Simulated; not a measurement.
# S8Lu4Cd2, a composed functional: a self-consistent calculation at fixed positions

Program: an electronic-structure code (development build), plane waves with its own PAW datasets. The cell is strained, with displaced atoms. It was generated, and needn't be a real material.

## Input

Lengths are in Å, energies in eV and positions fractional. Keys for the starting density, mixing and convergence are left out.

```yaml
crystal:
  lattice:
    - [0.035999, 5.339236, 5.569709]
    - [5.342923, 0.058184, 5.547524]
    - [5.44641, 5.420538, -0.045303]
  atoms:
    - { symbol: S, position: [0.380473, 0.382722, 0.367375] }
    - { symbol: S, position: [0.377744, 0.87121, 0.884902] }
    - { symbol: S, position: [0.382152, 0.374821, 0.860072] }
    - { symbol: S, position: [0.878262, 0.387731, 0.860432] }
    - { symbol: S, position: [0.877234, 0.369252, 0.370527] }
    - { symbol: S, position: [0.870797, 0.873408, 0.891131] }
    - { symbol: S, position: [0.375928, 0.878737, 0.364859] }
    - { symbol: S, position: [0.853473, 0.876831, 0.393298] }
    - { symbol: Lu, position: [0.62105, 0.626312, 0.622674] }
    - { symbol: Lu, position: [0.133361, 0.621844, 0.633537] }
    - { symbol: Lu, position: [0.631437, 0.630796, 0.097352] }
    - { symbol: Lu, position: [0.657262, 0.104885, 0.612295] }
    - { symbol: Cd, position: [0.98395, 0.999072, 0.995238] }
    - { symbol: Cd, position: [0.262289, 0.252731, 0.254199] }
kpoints:
  mp_grid: { grid: [3, 3, 3], shift: [0.0, 0.5, 0.5] }
magnetization:
  spin_polarized: false
scf:
  occupations: { method: fermi_dirac, width: 0.0846 }
  lower_state_search: "off"
hamiltonian:
  pseudopotentials: { kind: paw }
  xc:
    exchange: { pbe: { weight: 1.0, kappa: 0.544, mu: 0.2749 } }
    correlation: lda
basis:
  ecutwfc: 420
```

## Result

- Free energy: -83598.3265 eV per cell, -5971.3090 eV per atom (its zero depends on the PAW datasets)
- Energy extrapolated to zero smearing: -83598.3264 eV per cell
- Valence electrons: 188
- k-points at the start of the run: 14
- Spin: not polarised

Electrons near each atom are the smooth valence density's integral over a sphere (radii in Å: S 1.32, Lu 1.40, Cd 1.40). The spheres may overlap, only waves up to 11 Å⁻¹ are summed, and the values aren't ionic charges.

| Atom | Electrons |
|---|---|
| S 1 | 5.55 |
| S 2 | 5.53 |
| S 3 | 5.52 |
| S 4 | 5.56 |
| S 5 | 5.51 |
| S 6 | 5.69 |
| S 7 | 5.54 |
| S 8 | 5.57 |
| Lu 9 | 22.86 |
| Lu 10 | 22.87 |
| Lu 11 | 22.93 |
| Lu 12 | 22.94 |
| Cd 13 | 19.04 |
| Cd 14 | 19.04 |

Long-wave Fourier components of the smooth valence density, as its integral over the cell times exp(-iG·r), in electrons:

| h k l | d, Å | Re | Im |
|---|---|---|---|
| 0 0 1 | 6.364 | -12.3 | 16.5 |
| 1 1 1 | 6.295 | -12.5 | -11.6 |
| 1 0 0 | 6.234 | -13.2 | 18.6 |
| 0 1 0 | 6.201 | -12.1 | 16.6 |
| 1 1 0 | 5.581 | 0.37 | 3.41 |
| 0 1 1 | 5.375 | -7.59 | 0.78 |
| 1 0 1 | 5.349 | -2.76 | 3.84 |
| 1 0 -1 | 3.895 | 30.5 | -1.76 |
| 0 1 -1 | 3.870 | 31.1 | 5.30 |
| 2 1 1 | 3.854 | 29.7 | 0.57 |
| 1 2 1 | 3.848 | 30.5 | -1.80 |
| 1 1 2 | 3.842 | 30.8 | -5.91 |
| 1 -1 0 | 3.743 | 31.2 | 9.26 |
| 1 1 -1 | 3.364 | 34.0 | -43.6 |

This state isn't known to be the ground state.
